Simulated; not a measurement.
# Pa2O4, PBE: a self-consistent calculation at fixed positions

Program: an electronic-structure code (development build), plane waves with its own PAW datasets. The cell is strained, with displaced atoms. It was generated, and needn't be a real material.

## Input

Lengths are in Å, energies in eV and positions fractional. Keys for the starting density, mixing and convergence are left out.

```yaml
crystal:
  lattice:
    - [-2.768305, -0.124705, 2.824811]
    - [2.829935, -0.034693, 2.886441]
    - [0.090011, 5.568241, -0.159398]
  atoms:
    - { symbol: Pa, position: [0.015844, 0.00392, 0.998393] }
    - { symbol: Pa, position: [0.487661, 0.529365, 0.50906] }
    - { symbol: O, position: [0.99977, 0.533064, 0.246243] }
    - { symbol: O, position: [0.508146, 0.98476, 0.735711] }
    - { symbol: O, position: [0.999383, 0.523258, 0.739633] }
    - { symbol: O, position: [0.469487, 0.017264, 0.219471] }
kpoints:
  mp_grid: { grid: [5, 5, 3], shift: [0.5, 0.5, 0.5] }
magnetization:
  spin_polarized: false
scf:
  occupations: { method: fermi_dirac, width: 0.0726 }
  lower_state_search: "off"
hamiltonian:
  pseudopotentials: { kind: paw }
  xc: pbe
basis:
  ecutwfc: 420
```

## Result

- Free energy: -29576.1648 eV per cell, -4929.3608 eV per atom (its zero depends on the PAW datasets)
- Energy extrapolated to zero smearing: -29576.0947 eV per cell
- Valence electrons: 50
- k-points at the start of the run: 38
- Spin: not polarised

Electrons near each atom are the smooth valence density's integral over a sphere (radii in Å: Pa 1.40, O 0.95). The spheres may overlap, only waves up to 11 Å⁻¹ are summed, and the values aren't ionic charges.

| Atom | Electrons |
|---|---|
| Pa 1 | 9.76 |
| Pa 2 | 9.72 |
| O 3 | 5.68 |
| O 4 | 5.72 |
| O 5 | 5.71 |
| O 6 | 5.72 |

Long-wave Fourier components of the smooth valence density, as the integral over the cell of the density times exp(-iG·r), in electrons:

| h k l | d, Å | Re | Im |
|---|---|---|---|
| 0 0 1 | 5.559 | 0.35 | 0.68 |
| 0 1 0 | 4.041 | 0.22 | 2.91 |
| 1 0 0 | 3.949 | 0.11 | -1.94 |
| 1 0 -1 | 3.319 | 11.6 | 0.11 |
| 0 1 -1 | 3.295 | 12.4 | -1.09 |
| 0 1 1 | 3.244 | 10.6 | -1.50 |
| 1 0 1 | 3.128 | 8.38 | -0.71 |
| 1 1 0 | 2.852 | -8.71 | -0.06 |
| 1 -1 0 | 2.797 | -8.62 | -1.42 |
| 0 0 2 | 2.780 | -8.47 | -3.55 |
| 1 1 -1 | 2.598 | -0.38 | -0.28 |
| 1 -1 -1 | 2.533 | 1.93 | -1.41 |
| 1 1 1 | 2.481 | -0.11 | -0.01 |
| 1 -1 1 | 2.466 | -2.08 | -1.35 |

This state isn't known to be the ground state.
